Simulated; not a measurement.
# C2HgN2Se2, revPBE with spin-orbit coupling: a self-consistent calculation at fixed positions

Program: an electronic-structure code (development build), plane waves with its own PAW datasets. The cell is a known structure type with other elements put in, then strained and with its atoms displaced. It was generated, and needn't be a real material.

## Input

Lengths are in Å, energies in eV and positions fractional. Keys for the starting density, mixing and convergence are left out.

```yaml
crystal:
  lattice:
    - [-0.03725, 4.212522, -0.080032]
    - [5.605459, -2.156385, 0.004866]
    - [0.649676, 0.121416, -6.561018]
  atoms:
    - { symbol: C, position: [0.256125, 0.519911, 0.788099] }
    - { symbol: C, position: [0.779283, 0.49106, 0.228076] }
    - { symbol: Hg, position: [0.006668, 0.992129, 0.020284] }
    - { symbol: "N", position: [0.349779, 0.717873, 0.846902] }
    - { symbol: "N", position: [0.645707, 0.289488, 0.169665] }
    - { symbol: Se, position: [0.1289, 0.260046, 0.662596] }
    - { symbol: Se, position: [0.859344, 0.766148, 0.304952] }
kpoints:
  mp_grid: { grid: [5, 3, 3], shift: [0.0, 0.5, 0.5] }
magnetization:
  noncollinear: true
  spin_orbit: true
scf:
  occupations: { method: fermi_dirac, width: 0.0473 }
hamiltonian:
  pseudopotentials: { kind: paw_fr }
  xc: revpbe
basis:
  ecutwfc: 420
```

## Result

- Free energy: -26081.3767 eV per cell, -3725.9110 eV per atom (its zero depends on the PAW datasets)
- Energy extrapolated to zero smearing: -26081.3767 eV per cell
- Valence electrons: 70
- k-points at the start of the run: 23
- Spin: spinor wavefunctions, with every site's spin moment under 0.01 μB

Electrons near each atom are the smooth valence density's integral over a sphere (radii in Å: C 1.06, Hg 1.40, N 1.02, Se 1.40). The spheres may overlap, only waves up to 11 Å⁻¹ are summed, and the values aren't ionic charges.

| Atom | Electrons |
|---|---|
| C 1 | 4.68 |
| C 2 | 4.68 |
| Hg 3 | 18.76 |
| N 4 | 5.17 |
| N 5 | 5.10 |
| Se 6 | 15.33 |
| Se 7 | 15.89 |

Long-wave Fourier components of the smooth valence density, as its integral over the cell times exp(-iG·r), in electrons:

| h k l | d, Å | Re | Im |
|---|---|---|---|
| 0 0 1 | 6.553 | 11.4 | -3.80 |
| 0 1 0 | 5.555 | 9.01 | 1.07 |
| 0 1 1 | 4.476 | 29.7 | 0.00 |
| 0 1 -1 | 4.033 | -2.63 | 7.08 |
| 1 -1 0 | 3.965 | 27.6 | 0.76 |
| 1 0 0 | 3.909 | 26.8 | -0.12 |
| 1 0 1 | 3.470 | 30.4 | -1.97 |
| 1 -1 -1 | 3.394 | 26.5 | 0.77 |
| 1 -1 1 | 3.390 | -19.6 | -6.87 |
| 0 0 2 | 3.277 | -8.89 | -5.53 |
| 1 0 -1 | 3.254 | -20.3 | 2.41 |
| 0 1 2 | 2.962 | -6.21 | -4.45 |
| 1 -2 0 | 2.811 | 5.37 | -4.08 |
| 0 2 0 | 2.778 | -10.7 | 4.59 |

This state isn't known to be the ground state.
